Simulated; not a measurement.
# Pd2Cl2F2, r2SCAN: a self-consistent calculation at fixed positions

Program: an electronic-structure code (development build), plane waves with its own PAW datasets. The cell is a known structure type with other elements put in, at an estimated volume. It was generated, and needn't be a real material.

## Input

Lengths are in Å, energies in eV and positions fractional. Keys for the starting density, mixing and convergence are left out.

```yaml
crystal:
  lattice:
    - [3.688579, 0.0, 0.0]
    - [0.0, 3.688579, 0.0]
    - [0.0, 0.0, 6.458329]
  atoms:
    - { symbol: Pd, position: [0.25, 0.25, 0.1962] }
    - { symbol: Pd, position: [0.75, 0.75, 0.8038] }
    - { symbol: Cl, position: [0.25, 0.25, 0.6432] }
    - { symbol: Cl, position: [0.75, 0.75, 0.3568] }
    - { symbol: F, position: [0.75, 0.25, 0.0] }
    - { symbol: F, position: [0.25, 0.75, 0.0] }
kpoints:
  mp_grid: { grid: [5, 5, 3], shift: [0.0, 0.0, 0.5] }
magnetization:
  spin_polarized: false
scf:
  occupations: { method: cold, width: 0.2291 }
  lower_state_search: "off"
hamiltonian:
  pseudopotentials: { kind: paw }
  xc: r2scan
basis:
  ecutwfc: 500
```

## Result

- Free energy: -17754.3870 eV per cell, -2959.0645 eV per atom (its zero depends on the PAW datasets)
- Energy extrapolated to zero smearing: -17754.3645 eV per cell
- Valence electrons: 64
- k-points at the start of the run: 12
- Spin: not polarised

Electrons near each atom are the smooth valence density's integral over a sphere (radii in Å: Pd 1.40, Cl 1.28, F 0.96). The spheres may overlap, only waves up to 11 Å⁻¹ are summed, and the values aren't ionic charges.

| Atom | Electrons |
|---|---|
| Pd 1 | 16.86 |
| Pd 2 | 16.86 |
| Cl 3 | 6.13 |
| Cl 4 | 6.13 |
| F 5 | 6.70 |
| F 6 | 6.70 |

Long-wave Fourier components of the smooth valence density, as its integral over the cell times exp(-iG·r), in electrons:

| h k l | d, Å | Re | Im |
|---|---|---|---|
| 0 0 1 | 6.458 | 16.5 | 0.00 |
| 0 0 2 | 3.229 | -9.52 | 0.00 |
| 0 1 1 | 3.203 | -16.9 | 0.00 |
| 0 1 -1 | 3.203 | 16.9 | 0.00 |
| 1 0 1 | 3.203 | -16.9 | 0.00 |
| 1 0 -1 | 3.203 | 16.9 | 0.00 |
| 1 1 0 | 2.608 | -16.0 | 0.00 |
| 1 -1 0 | 2.608 | 16.0 | 0.00 |
| 0 1 2 | 2.430 | -16.5 | 0.00 |
| 0 1 -2 | 2.430 | 16.5 | 0.00 |
| 1 0 2 | 2.430 | -16.5 | 0.00 |
| 1 0 -2 | 2.430 | 16.5 | 0.00 |
| 1 1 1 | 2.418 | 6.11 | 0.00 |
| 1 1 -1 | 2.418 | 6.11 | 0.00 |

This state isn't known to be the ground state.
